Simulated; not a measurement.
# F2Nb2Cr2, PBE: a self-consistent calculation at fixed positions

Program: an electronic-structure code (development build), plane waves with its own PAW datasets. The cell is a known structure type with other elements put in, then strained and with its atoms displaced. It was generated, and needn't be a real material.

## Input

Lengths are in Å, energies in eV and positions fractional. Keys for the starting density, mixing and convergence are left out.

```yaml
crystal:
  lattice:
    - [3.002162, 0.054766, 0.020053]
    - [0.054766, 3.040408, 0.051072]
    - [0.048801, 0.12429, 7.535111]
  atoms:
    - { symbol: F, position: [0.076477, 0.445293, 0.330427] }
    - { symbol: F, position: [0.468596, 0.047781, 0.658789] }
    - { symbol: Nb, position: [0.074023, 0.467811, 0.668888] }
    - { symbol: Nb, position: [0.537615, 0.938752, 0.313088] }
    - { symbol: Cr, position: [0.016124, 0.490415, 0.077793] }
    - { symbol: Cr, position: [0.480146, 0.923137, 0.905106] }
kpoints:
  mp_grid: { grid: [6, 6, 3], shift: [0.0, 0.5, 0.0] }
magnetization:
  spin_polarized: false
scf:
  occupations: { method: fermi_dirac }
  lower_state_search: "off"
hamiltonian:
  pseudopotentials: { kind: paw }
  xc: pbe
basis:
  ecutwfc: 420
```

## Result

- Free energy: -17469.1392 eV per cell, -2911.5232 eV per atom (its zero depends on the PAW datasets)
- Energy extrapolated to zero smearing: -17469.0522 eV per cell
- Valence electrons: 68
- k-points at the start of the run: 54
- Spin: not polarised

Electrons near each atom are the smooth valence density's integral over a sphere (radii in Å: F 0.96, Nb 1.40, Cr 1.40). The spheres may overlap, only waves up to 11 Å⁻¹ are summed, and the values aren't ionic charges.

| Atom | Electrons |
|---|---|
| F 1 | 6.92 |
| F 2 | 7.07 |
| Nb 3 | 12.37 |
| Nb 4 | 11.77 |
| Cr 5 | 14.01 |
| Cr 6 | 14.07 |

Long-wave Fourier components of the smooth valence density, as its integral over the cell times exp(-iG·r), in electrons:

| h k l | d, Å | Re | Im |
|---|---|---|---|
| 0 0 1 | 7.532 | 5.44 | 0.41 |
| 0 0 2 | 3.766 | -5.69 | -0.49 |
| 0 1 0 | 3.038 | -1.40 | 1.83 |
| 1 0 0 | 3.001 | -1.04 | -7.09 |
| 0 1 1 | 2.850 | -0.32 | 10.3 |
| 1 0 1 | 2.799 | 3.53 | -5.89 |
| 0 1 -1 | 2.785 | -1.38 | -1.67 |
| 1 0 -1 | 2.776 | -2.19 | 7.39 |
| 0 0 3 | 2.510 | 18.8 | 2.57 |
| 0 1 2 | 2.403 | -8.03 | 14.7 |
| 1 0 2 | 2.361 | 0.76 | -12.1 |
| 1 0 -2 | 2.333 | 3.65 | 14.1 |
| 0 1 -2 | 2.327 | 3.84 | -10.7 |
| 1 1 0 | 2.174 | -30.0 | -2.32 |

This state isn't known to be the ground state.
